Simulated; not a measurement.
# O6CoReSr2, PBE +U: a self-consistent calculation at fixed positions

Program: an electronic-structure code (development build), plane waves with its own PAW datasets. The cell is strained, with displaced atoms. It was generated, and needn't be a real material.

## Input

Lengths are in Å, energies in eV and positions fractional. Keys for the starting density, mixing and convergence are left out.

```yaml
crystal:
  lattice:
    - [0.004942, 5.395572, -0.002678]
    - [5.391493, 0.004942, 0.004098]
    - [2.695289, 2.702171, -3.847793]
  atoms:
    - { symbol: O, position: [0.230898, 0.290971, 0.996994] }
    - { symbol: O, position: [0.287666, 0.769248, 0.996506] }
    - { symbol: O, position: [0.774836, 0.70968, 0.000486] }
    - { symbol: O, position: [0.705316, 0.227541, 0.000932] }
    - { symbol: Co, position: [0.002406, 0.995802, 0.005787], spin: 0.36 }
    - { symbol: Re, position: [0.487117, 0.48617, 0.007446], spin: 0.24 }
    - { symbol: Sr, position: [0.74792, 0.250404, 0.491884] }
    - { symbol: Sr, position: [0.240701, 0.75508, 0.502371] }
    - { symbol: O, position: [0.246325, 0.25648, 0.494321] }
    - { symbol: O, position: [0.743317, 0.743579, 0.512977] }
kpoints:
  mp_grid: { grid: [4, 4, 5], shift: [0.0, 0.5, 0.0] }
magnetization:
  spin_polarized: true
scf:
  occupations: { method: fermi_dirac }
hamiltonian:
  pseudopotentials: { kind: paw }
  xc: pbe
  hubbard:
    projectors: all-electron-ortho-atomic
    sites:
      - { species: Co, l: d, u_eff: 6.82 }
      - { species: Re, l: d, u_eff: 2.0 }
      - { species: O, l: p, u_eff: 0.0 }
    v: [{ species: [Co, O], l: [d, p], v: 0.51, r_cut: 2.343 }]
basis:
  ecutwfc: 420
```

## Result

- Free energy: -26487.7819 eV per cell, -2648.7782 eV per atom (its zero depends on the PAW datasets)
- Energy extrapolated to zero smearing: -26487.7467 eV per cell
- Valence electrons: 88
- k-points at the start of the run: 40
- Spin: collinear
- Total spin moment of the cell: about 2.0 μB

Electrons near each atom are the smooth valence density's integral over a sphere (radii in Å: O 0.95, Co 1.39, Re 1.40, Sr 1.40). The spheres may overlap, only waves up to 11 Å⁻¹ are summed, and the values aren't ionic charges. The spin moments are the program's own, from other spheres that don't overlap.

| Atom | Electrons | Spin moment, μB |
|---|---|---|
| O 1 | 5.90 | 0.00 |
| O 2 | 5.84 | 0.02 |
| O 3 | 5.80 | 0.02 |
| O 4 | 5.85 | 0.01 |
| Co 5 | 17.19 | 2.52 |
| Re 6 | 15.44 | -0.34 |
| Sr 7 | 8.14 | -0.01 |
| Sr 8 | 8.14 | -0.01 |
| O 9 | 5.82 | 0.00 |
| O 10 | 5.81 | 0.01 |

Long-wave Fourier components of the smooth valence density, as its integral over the cell times exp(-iG·r), in electrons:

| h k l | d, Å | Re | Im |
|---|---|---|---|
| 1 0 1 | 4.420 | 2.21 | -1.16 |
| 0 1 0 | 4.419 | 2.08 | -0.45 |
| 1 0 0 | 4.416 | 2.59 | -1.10 |
| 0 1 1 | 4.413 | 1.43 | -0.51 |
| 0 0 1 | 3.849 | 21.9 | -0.79 |
| 1 1 1 | 3.817 | 21.2 | 1.01 |
| 1 -1 0 | 3.810 | 21.2 | -1.22 |
| 1 1 0 | 2.711 | 18.0 | 1.64 |
| 1 -1 1 | 2.710 | 18.0 | -1.05 |
| 1 1 2 | 2.710 | 18.1 | 0.78 |
| 1 -1 -1 | 2.705 | 18.1 | -0.18 |
| 2 0 1 | 2.698 | 19.9 | 0.97 |
| 0 2 1 | 2.696 | 19.8 | 0.51 |
| 0 1 -1 | 2.318 | 4.96 | -0.09 |

This state isn't known to be the ground state.
